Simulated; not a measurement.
# K2Sb2O4, PBE: a self-consistent calculation at fixed positions

Program: an electronic-structure code (development build), plane waves with its own PAW datasets. The cell is a known structure type with other elements put in, then strained and with its atoms displaced. It was generated, and needn't be a real material.

## Input

Lengths are in Å, energies in eV and positions fractional. Keys for the starting density, mixing and convergence are left out.

```yaml
crystal:
  lattice:
    - [3.98821, 4.754622, -0.005458]
    - [4.048837, -4.804888, -0.072851]
    - [2.968753, -0.050929, -4.646638]
  atoms:
    - { symbol: K, position: [0.655694, 0.368404, 0.763736] }
    - { symbol: K, position: [0.345125, 0.681359, 0.270302] }
    - { symbol: Sb, position: [0.107297, 0.890738, 0.80156] }
    - { symbol: Sb, position: [0.940854, 0.071452, 0.246907] }
    - { symbol: O, position: [0.77672, 0.853993, 0.701395] }
    - { symbol: O, position: [0.109778, 0.231951, 0.779496] }
    - { symbol: O, position: [0.203757, 0.139792, 0.248135] }
    - { symbol: O, position: [0.891265, 0.815914, 0.165544] }
kpoints:
  mp_grid: { grid: [4, 3, 4], shift: [0.0, 0.5, 0.0] }
magnetization:
  spin_polarized: false
scf:
  occupations: { method: fermi_dirac, width: 0.0767 }
  lower_state_search: "off"
hamiltonian:
  pseudopotentials: { kind: paw }
  xc: pbe
basis:
  ecutwfc: 420
```

## Result

- Free energy: -18311.7404 eV per cell, -2288.9676 eV per atom (its zero depends on the PAW datasets)
- Energy extrapolated to zero smearing: -18311.7404 eV per cell
- Valence electrons: 72
- k-points at the start of the run: 26
- Spin: not polarised

Electrons near each atom are the smooth valence density's integral over a sphere (radii in Å: K 1.40, Sb 1.40, O 0.95). The spheres may overlap, only waves up to 11 Å⁻¹ are summed, and the values aren't ionic charges.

| Atom | Electrons |
|---|---|
| K 1 | 7.81 |
| K 2 | 7.81 |
| Sb 3 | 13.43 |
| Sb 4 | 14.72 |
| O 5 | 5.57 |
| O 6 | 5.63 |
| O 7 | 5.96 |
| O 8 | 5.96 |

Long-wave Fourier components of the smooth valence density, as the integral over the cell of the density times exp(-iG·r), in electrons:

| h k l | d, Å | Re | Im |
|---|---|---|---|
| 0 1 0 | 5.511 | 22.6 | 3.17 |
| 1 0 0 | 5.495 | 24.2 | -2.97 |
| 1 -1 0 | 4.779 | 23.9 | -1.78 |
| 0 1 1 | 4.766 | 3.44 | -4.21 |
| 1 0 1 | 4.689 | 1.82 | -3.98 |
| 0 0 1 | 4.617 | 5.72 | -0.11 |
| 1 1 1 | 3.926 | 2.76 | -2.02 |
| 1 1 0 | 3.365 | 20.1 | -2.31 |
| 1 -1 -1 | 3.344 | -14.0 | -1.37 |
| 1 -1 1 | 3.298 | 19.0 | -8.67 |
| 0 2 1 | 3.057 | -30.3 | 0.71 |
| 2 0 1 | 3.011 | 30.6 | -7.51 |
| 1 0 -1 | 2.954 | 7.53 | 0.66 |
| 0 1 -1 | 2.941 | 2.50 | 5.12 |

This state isn't known to be the ground state.
